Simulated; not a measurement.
# O6Ba2Hg2, PBE: a self-consistent calculation at fixed positions

Program: an electronic-structure code (development build), plane waves with its own PAW datasets. The cell is a known structure type with other elements put in, at an estimated volume. It was generated, and needn't be a real material.

## Input

Lengths are in Å, energies in eV and positions fractional. Keys for the starting density, mixing and convergence are left out.

```yaml
crystal:
  lattice:
    - [1.840121, 3.187178, 0.0]
    - [-1.840121, 3.187178, 0.0]
    - [0.0, 0.0, 13.385629]
  atoms:
    - { symbol: O, position: [0.3333, 0.3334, 0.0861] }
    - { symbol: O, position: [0.6666, 0.6667, 0.5861] }
    - { symbol: O, position: [0.3333, 0.3334, 0.4139] }
    - { symbol: O, position: [0.6667, 0.6667, 0.9139] }
    - { symbol: O, position: [0.0, 0.0, 0.25] }
    - { symbol: O, position: [0.0, 0.0, 0.75] }
    - { symbol: Ba, position: [0.3333, 0.3334, 0.25] }
    - { symbol: Ba, position: [0.6666, 0.6667, 0.75] }
    - { symbol: Hg, position: [0.0, 0.0, 0.0] }
    - { symbol: Hg, position: [0.0, 0.0, 0.5] }
kpoints:
  mp_grid: { grid: [6, 6, 2], shift: [0.0, 0.0, 0.5] }
magnetization:
  spin_polarized: false
scf:
  occupations: { method: fermi_dirac }
  lower_state_search: "off"
hamiltonian:
  pseudopotentials: { kind: paw }
  xc: pbe
basis:
  ecutwfc: 420
```

## Result

- Free energy: -42918.2954 eV per cell, -4291.8295 eV per atom (its zero depends on the PAW datasets)
- Energy extrapolated to zero smearing: -42918.1934 eV per cell
- Valence electrons: 96
- k-points at the start of the run: 36
- Spin: not polarised

Electrons near each atom are the smooth valence density's integral over a sphere (radii in Å: O 0.95, Ba 1.40, Hg 1.40). The spheres may overlap, only waves up to 11 Å⁻¹ are summed, and the values aren't ionic charges.

| Atom | Electrons |
|---|---|
| O 1 | 5.50 |
| O 2 | 5.50 |
| O 3 | 5.50 |
| O 4 | 5.50 |
| O 5 | 5.76 |
| O 6 | 5.76 |
| Ba 7 | 8.02 |
| Ba 8 | 8.02 |
| Hg 9 | 18.38 |
| Hg 10 | 18.38 |

Long-wave Fourier components of the smooth valence density, as its integral over the cell times exp(-iG·r), in electrons:

| h k l | d, Å | Re | Im |
|---|---|---|---|
| 0 0 2 | 6.693 | 19.5 | 0.00 |
| 0 0 4 | 3.346 | 34.3 | 0.00 |
| 0 1 0 | 3.187 | 22.5 | 0.00 |
| 1 0 0 | 3.187 | 22.5 | 0.00 |
| 1 1 0 | 3.187 | 22.5 | 0.00 |
| 0 1 1 | 3.100 | -14.6 | 0.00 |
| 0 1 -1 | 3.100 | 14.6 | 0.00 |
| 1 0 1 | 3.100 | -14.6 | 0.00 |
| 1 0 -1 | 3.100 | 14.6 | 0.00 |
| 1 1 1 | 3.100 | 14.6 | 0.00 |
| 1 1 -1 | 3.100 | -14.6 | 0.00 |
| 0 1 2 | 2.878 | 14.5 | 0.00 |
| 0 1 -2 | 2.878 | 14.5 | 0.00 |
| 1 0 2 | 2.878 | 14.5 | 0.00 |

This state isn't known to be the ground state.
